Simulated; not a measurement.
# GdCo2B2, PBE +U: a self-consistent calculation at fixed positions

Program: an electronic-structure code (development build), plane waves with its own PAW datasets. The cell matches entry 1510994 of the Crystallography Open Database, at 0.976 times its volume per atom.

## Input

Lengths are in Å, energies in eV and positions fractional. Keys for the starting density, mixing and convergence are left out.

```yaml
crystal:
  lattice:
    - [-1.7759812, 1.7759812, 4.66188867]
    - [1.7759812, -1.7759812, 4.66188867]
    - [1.7759812, 1.7759812, -4.66188867]
  atoms:
    - { symbol: Gd, position: [0.0, 0.0, 0.0] }
    - { symbol: Co, position: [0.75, 0.25, 0.5] }
    - { symbol: Co, position: [0.25, 0.75, 0.5] }
    - { symbol: B, position: [0.375, 0.375, 0.0] }
    - { symbol: B, position: [0.625, 0.625, 0.0] }
kpoints:
  mp_grid: { grid: [5, 5, 7], shift: [0.5, 0.5, 0.5] }
magnetization:
  spin_polarized: true
scf:
  occupations: { method: fermi_dirac }
hamiltonian:
  pseudopotentials: { kind: paw }
  xc: pbe
  hubbard:
    projectors: all-electron-ortho-atomic
    sites:
      - { species: Co, l: d, u_eff: 3.12 }
      - { species: Gd, l: f, u_eff: 4.6 }
basis:
  ecutwfc: 420
```

## Result

- Free energy: -19893.2714 eV per cell, -3978.6543 eV per atom (its zero depends on the PAW datasets)
- Energy extrapolated to zero smearing: -19893.2276 eV per cell
- Valence electrons: 58
- k-points at the start of the run: 54
- Spin: collinear
- Total spin moment of the cell: about 7.1 μB

Electrons near each atom are the smooth valence density's integral over a sphere (radii in Å: Gd 1.40, Co 1.39, B 1.15). The spheres may overlap, only waves up to 11 Å⁻¹ are summed, and the values aren't ionic charges. The spin moments are the program's own, from other spheres that don't overlap.

| Atom | Electrons | Spin moment, μB |
|---|---|---|
| Gd 1 | 15.83 | 7.01 |
| Co 2 | 17.30 | -0.07 |
| Co 3 | 17.30 | -0.07 |
| B 4 | 2.83 | 0.00 |
| B 5 | 2.83 | 0.00 |

Long-wave Fourier components of the smooth valence density, as its integral over the cell times exp(-iG·r), in electrons:

| h k l | d, Å | Re | Im |
|---|---|---|---|
| 1 1 -1 | 4.662 | -15.9 | 0.00 |
| 0 1 0 | 3.319 | 9.08 | 0.00 |
| 0 1 -1 | 3.319 | 9.08 | 0.00 |
| 1 0 0 | 3.319 | 9.08 | 0.00 |
| 1 0 -1 | 3.319 | 9.08 | 0.00 |
| 0 0 1 | 2.512 | -12.1 | 0.00 |
| 1 -1 0 | 2.512 | -12.1 | 0.00 |
| 1 2 -2 | 2.339 | 9.18 | 0.00 |
| 1 2 -1 | 2.339 | 9.18 | 0.00 |
| 2 1 -2 | 2.339 | 9.18 | 0.00 |
| 2 1 -1 | 2.339 | 9.18 | 0.00 |
| 2 2 -2 | 2.331 | 27.9 | 0.00 |
| 0 2 -1 | 2.211 | 28.2 | 0.00 |
| 1 1 0 | 2.211 | 28.2 | 0.00 |

This state isn't known to be the ground state.
